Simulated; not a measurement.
# NdS2Rb, a composed functional: a self-consistent calculation at fixed positions

Program: an electronic-structure code (development build), plane waves with its own PAW datasets. The cell is a known structure type with other elements put in, at an estimated volume. It was generated, and needn't be a real material.

## Input

Lengths are in Å, energies in eV and positions fractional. Keys for the starting density, mixing and convergence are left out.

```yaml
crystal:
  lattice:
    - [4.21641024, 0.0, 0.0]
    - [-2.10820462, 3.65152533, 0.0]
    - [-2.10820462, 1.21717544, 7.62403062]
  atoms:
    - { symbol: Nd, position: [0.5, 0.5, 0.5] }
    - { symbol: S, position: [0.2329, 0.7671, 0.6987] }
    - { symbol: S, position: [0.7671, 0.2329, 0.3013] }
    - { symbol: Rb, position: [0.0, 0.0, 0.0] }
kpoints:
  mp_grid: { grid: [5, 5, 3], shift: [0.0, 0.0, 0.0] }
magnetization:
  spin_polarized: false
scf:
  occupations: { method: fermi_dirac }
  lower_state_search: "off"
hamiltonian:
  pseudopotentials: { kind: paw }
  xc: { exchange: { b88: 0.74, slater: 0.26 }, correlation: pbe }
basis:
  ecutwfc: 420
```

## Result

- Free energy: -12313.9473 eV per cell, -3078.4868 eV per atom (its zero depends on the PAW datasets)
- Energy extrapolated to zero smearing: -12313.6204 eV per cell
- Valence electrons: 35
- k-points at the start of the run: 24
- Spin: not polarised

Electrons near each atom are the smooth valence density's integral over a sphere (radii in Å: Nd 1.40, S 1.32, Rb 1.40). The spheres may overlap, only waves up to 11 Å⁻¹ are summed, and the values aren't ionic charges.

| Atom | Electrons |
|---|---|
| Nd 1 | 11.46 |
| S 2 | 5.31 |
| S 3 | 5.31 |
| Rb 4 | 7.48 |

Long-wave Fourier components of the smooth valence density, as its integral over the cell times exp(-iG·r), in electrons:

| h k l | d, Å | Re | Im |
|---|---|---|---|
| 0 0 1 | 7.624 | -7.82 | 0.00 |
| 0 0 2 | 3.812 | 7.75 | 0.00 |
| 1 0 0 | 3.606 | -2.04 | 0.00 |
| 0 1 0 | 3.606 | -2.04 | 0.00 |
| 1 -1 -1 | 3.606 | -2.04 | 0.00 |
| 0 1 1 | 3.478 | 6.09 | 0.00 |
| 1 0 -1 | 3.478 | 6.09 | 0.00 |
| 1 -1 0 | 3.478 | 6.09 | 0.00 |
| 0 1 -1 | 3.078 | 16.2 | 0.00 |
| 1 0 1 | 3.078 | 16.2 | 0.00 |
| 1 -1 -2 | 3.078 | 16.2 | 0.00 |
| 0 1 2 | 2.854 | 0.24 | 0.00 |
| 1 0 -2 | 2.854 | 0.24 | 0.00 |
| 1 -1 1 | 2.854 | 0.24 | 0.00 |

This state isn't known to be the ground state.
